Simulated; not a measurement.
# Se8Hg2Sn2Ag4, a composed functional: a self-consistent calculation at fixed positions

Program: an electronic-structure code (development build), plane waves with its own PAW datasets. The cell is a slab in vacuum. It was generated, and needn't be a real material.

## Input

Lengths are in Å, energies in eV and positions fractional. Keys for the starting density, mixing and convergence are left out.

```yaml
crystal:
  lattice:
    - [6.928194, 0.0, 0.0]
    - [0.043123, -7.338087, 0.0]
    - [0.0, 0.0, 23.3220023]
  atoms:
    - { symbol: Se, position: [0.173727, 0.650914, 0.63480373] }
    - { symbol: Se, position: [0.63125, 0.35654, 0.46330013] }
    - { symbol: Hg, position: [0.521182, 0.700447, 0.62475926] }
    - { symbol: Hg, position: [0.039068, 0.342542, 0.4494701] }
    - { symbol: Se, position: [0.129376, 0.160129, 0.36714443] }
    - { symbol: Se, position: [0.651031, 0.804727, 0.36878817] }
    - { symbol: Se, position: [0.131594, 0.163961, 0.54119575] }
    - { symbol: Se, position: [0.622579, 0.826136, 0.53811587] }
    - { symbol: Sn, position: [0.03821, 0.356769, 0.62446878] }
    - { symbol: Sn, position: [0.50085, 0.656519, 0.45107201] }
    - { symbol: Ag, position: [0.511389, 0.133107, 0.3644627] }
    - { symbol: Ag, position: [0.987438, 0.808579, 0.36626137] }
    - { symbol: Ag, position: [0.480711, 0.197858, 0.54628655] }
    - { symbol: Ag, position: [0.011848, 0.878844, 0.54177284] }
    - { symbol: Se, position: [0.691222, 0.326669, 0.6355373] }
    - { symbol: Se, position: [0.141107, 0.707902, 0.4606339] }
kpoints:
  mp_grid: { grid: [3, 3, 1], shift: [0.5, 0.5, 0.0] }
magnetization:
  spin_polarized: false
scf:
  occupations: { method: cold, width: 0.0386 }
  lower_state_search: "off"
hamiltonian:
  pseudopotentials: { kind: paw }
  xc: { exchange: pbe, correlation: lda }
efield:
  axis: 3
  dipole_correction: true
  amplitude: -0.271
basis:
  ecutwfc: 420
```

## Result

- Free energy: -114611.9598 eV per cell, -7163.2475 eV per atom (its zero depends on the PAW datasets)
- Energy extrapolated to zero smearing: -114611.9598 eV per cell
- Valence electrons: 272
- k-points at the start of the run: 5
- Spin: not polarised

Electrons near each atom are the smooth valence density's integral over a sphere (radii in Å: Se 1.40, Hg 1.40, Sn 1.40, Ag 1.40). The spheres may overlap, only waves up to 11 Å⁻¹ are summed, and the values aren't ionic charges.

| Atom | Electrons |
|---|---|
| Se 1 | 15.18 |
| Se 2 | 15.18 |
| Hg 3 | 18.69 |
| Hg 4 | 18.65 |
| Se 5 | 15.01 |
| Se 6 | 15.21 |
| Se 7 | 15.41 |
| Se 8 | 15.26 |
| Sn 9 | 12.41 |
| Sn 10 | 12.48 |
| Ag 11 | 17.94 |
| Ag 12 | 18.11 |
| Ag 13 | 18.14 |
| Ag 14 | 18.26 |
| Se 15 | 15.02 |
| Se 16 | 15.18 |

Long-wave Fourier components of the smooth valence density, as its integral over the cell times exp(-iG·r), in electrons:

| h k l | d, Å | Re | Im |
|---|---|---|---|
| 0 0 1 | 23.322 | -221 | -3.75 |
| 0 0 2 | 11.661 | 102 | 3.30 |
| 0 0 3 | 7.774 | 12.9 | 2.15 |
| 0 1 0 | 7.338 | 4.98 | 4.89 |
| 0 1 1 | 7.000 | -4.17 | -29.5 |
| 0 1 -1 | 7.000 | -3.70 | 25.0 |
| 1 0 0 | 6.928 | 1.07 | -4.77 |
| 1 0 1 | 6.641 | 0.45 | -0.74 |
| 1 0 -1 | 6.641 | -3.82 | 11.9 |
| 0 1 2 | 6.211 | 1.70 | 22.5 |
| 0 1 -2 | 6.211 | 1.69 | -30.6 |
| 1 0 2 | 5.956 | 0.21 | 2.69 |
| 1 0 -2 | 5.956 | 5.91 | -17.1 |
| 0 0 4 | 5.830 | -61.4 | -9.16 |

This state isn't known to be the ground state.
